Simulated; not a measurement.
# Ir4Th2, r2SCAN: a self-consistent calculation at fixed positions

Program: an electronic-structure code (development build), plane waves with its own PAW datasets. The cell matches entry 1539213 of the Crystallography Open Database, at 0.978 times its volume per atom.

## Input

Lengths are in Å, energies in eV and positions fractional. Keys for the starting density, mixing and convergence are left out.

```yaml
crystal:
  lattice:
    - [0.0, 3.80266213, 3.80266213]
    - [3.80266213, 0.0, 3.80266213]
    - [3.80266213, 3.80266213, 0.0]
  atoms:
    - { symbol: Ir, position: [0.625, 0.625, 0.625] }
    - { symbol: Ir, position: [0.125, 0.625, 0.625] }
    - { symbol: Ir, position: [0.625, 0.625, 0.125] }
    - { symbol: Ir, position: [0.625, 0.125, 0.625] }
    - { symbol: Th, position: [0.0, 0.0, 0.0] }
    - { symbol: Th, position: [0.25, 0.25, 0.25] }
kpoints:
  mp_grid: { grid: [4, 4, 4], shift: [0.0, 0.0, 0.0] }
magnetization:
  spin_polarized: false
scf:
  occupations: { method: fermi_dirac, width: 0.0172 }
  lower_state_search: "off"
hamiltonian:
  pseudopotentials: { kind: paw }
  xc: r2scan
basis:
  ecutwfc: 500
```

## Result

- Free energy: -74289.1039 eV per cell, -12381.5173 eV per atom (its zero depends on the PAW datasets)
- Energy extrapolated to zero smearing: -74289.0986 eV per cell
- Valence electrons: 92
- k-points at the start of the run: 8
- Spin: not polarised

Electrons near each atom are the smooth valence density's integral over a sphere (radii in Å: Ir 1.40, Th 1.40). The spheres may overlap, only waves up to 11 Å⁻¹ are summed, and the values aren't ionic charges.

| Atom | Electrons |
|---|---|
| Ir 1 | 16.24 |
| Ir 2 | 16.24 |
| Ir 3 | 16.24 |
| Ir 4 | 16.24 |
| Th 5 | 8.70 |
| Th 6 | 8.70 |

Long-wave Fourier components of the smooth valence density, as its integral over the cell times exp(-iG·r), in electrons:

| h k l | d, Å | Re | Im |
|---|---|---|---|
| 0 0 1 | 4.391 | -11.8 | 11.8 |
| 0 1 0 | 4.391 | -11.8 | 11.8 |
| 1 0 0 | 4.391 | -11.8 | 11.8 |
| 1 1 1 | 4.391 | -11.8 | -11.8 |
| 1 2 1 | 2.689 | 5.72 | 0.00 |
| 2 1 1 | 2.689 | 5.72 | 0.00 |
| 0 1 -1 | 2.689 | 5.72 | 0.00 |
| 1 0 -1 | 2.689 | 5.72 | 0.00 |
| 1 1 2 | 2.689 | 5.72 | 0.00 |
| 1 -1 0 | 2.689 | 5.72 | 0.00 |
| 0 1 2 | 2.293 | 12.0 | 12.0 |
| 0 2 1 | 2.293 | 12.0 | 12.0 |
| 1 0 2 | 2.293 | 12.0 | 12.0 |
| 1 1 -1 | 2.293 | 12.0 | -12.0 |

This state isn't known to be the ground state.
